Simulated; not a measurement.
# GaHSiCa, PBE: a self-consistent calculation at fixed positions

Program: an electronic-structure code (development build), plane waves with its own PAW datasets. The cell is a known structure type with other elements put in, at an estimated volume. It was generated, and needn't be a real material.

## Input

Lengths are in Å, energies in eV and positions fractional. Keys for the starting density, mixing and convergence are left out.

```yaml
crystal:
  lattice:
    - [2.076266, 3.596194, 0.0]
    - [-2.076266, 3.596194, 0.0]
    - [0.0, 0.0, 4.801388]
  atoms:
    - { symbol: Ga, position: [0.6667, 0.6666, 0.5652] }
    - { symbol: H, position: [0.6667, 0.6666, 0.9293] }
    - { symbol: Si, position: [0.3333, 0.3334, 0.4243] }
    - { symbol: Ca, position: [0.0, 0.0, 0.0] }
kpoints:
  mp_grid: { grid: [5, 5, 4], shift: [0.0, 0.0, 0.0] }
magnetization:
  spin_polarized: false
scf:
  occupations: { method: fermi_dirac }
  lower_state_search: "off"
hamiltonian:
  pseudopotentials: { kind: paw }
  xc: pbe
basis:
  ecutwfc: 420
```

## Result

- Free energy: -6252.9953 eV per cell, -1563.2488 eV per atom (its zero depends on the PAW datasets)
- Energy extrapolated to zero smearing: -6252.9929 eV per cell
- Valence electrons: 28
- k-points at the start of the run: 33
- Spin: not polarised

Electrons near each atom are the smooth valence density's integral over a sphere (radii in Å: Ga 1.40, H 0.66, Si 1.40, Ca 1.40). The spheres may overlap, only waves up to 11 Å⁻¹ are summed, and the values aren't ionic charges.

| Atom | Electrons |
|---|---|
| Ga 1 | 12.25 |
| H 2 | 0.67 |
| Si 3 | 3.34 |
| Ca 4 | 8.42 |

Long-wave Fourier components of the smooth valence density, as its integral over the cell times exp(-iG·r), in electrons:

| h k l | d, Å | Re | Im |
|---|---|---|---|
| 0 0 1 | 4.801 | -3.98 | 3.60 |
| 0 1 0 | 3.596 | 0.12 | 7.79 |
| 1 0 0 | 3.596 | 0.13 | 7.79 |
| 1 1 0 | 3.596 | 0.13 | -7.79 |
| 0 1 1 | 2.878 | 5.85 | -7.48 |
| 0 1 -1 | 2.878 | 13.3 | -4.11 |
| 1 0 1 | 2.878 | 5.84 | -7.48 |
| 1 0 -1 | 2.878 | 13.3 | -4.11 |
| 1 1 1 | 2.878 | 13.3 | 4.11 |
| 1 1 -1 | 2.878 | 5.84 | 7.48 |
| 0 0 2 | 2.401 | 10.6 | -5.05 |
| 1 -1 0 | 2.076 | 11.4 | 0.00 |
| 1 2 0 | 2.076 | 11.4 | 0.00 |
| 2 1 0 | 2.076 | 11.4 | 0.00 |

This state isn't known to be the ground state.
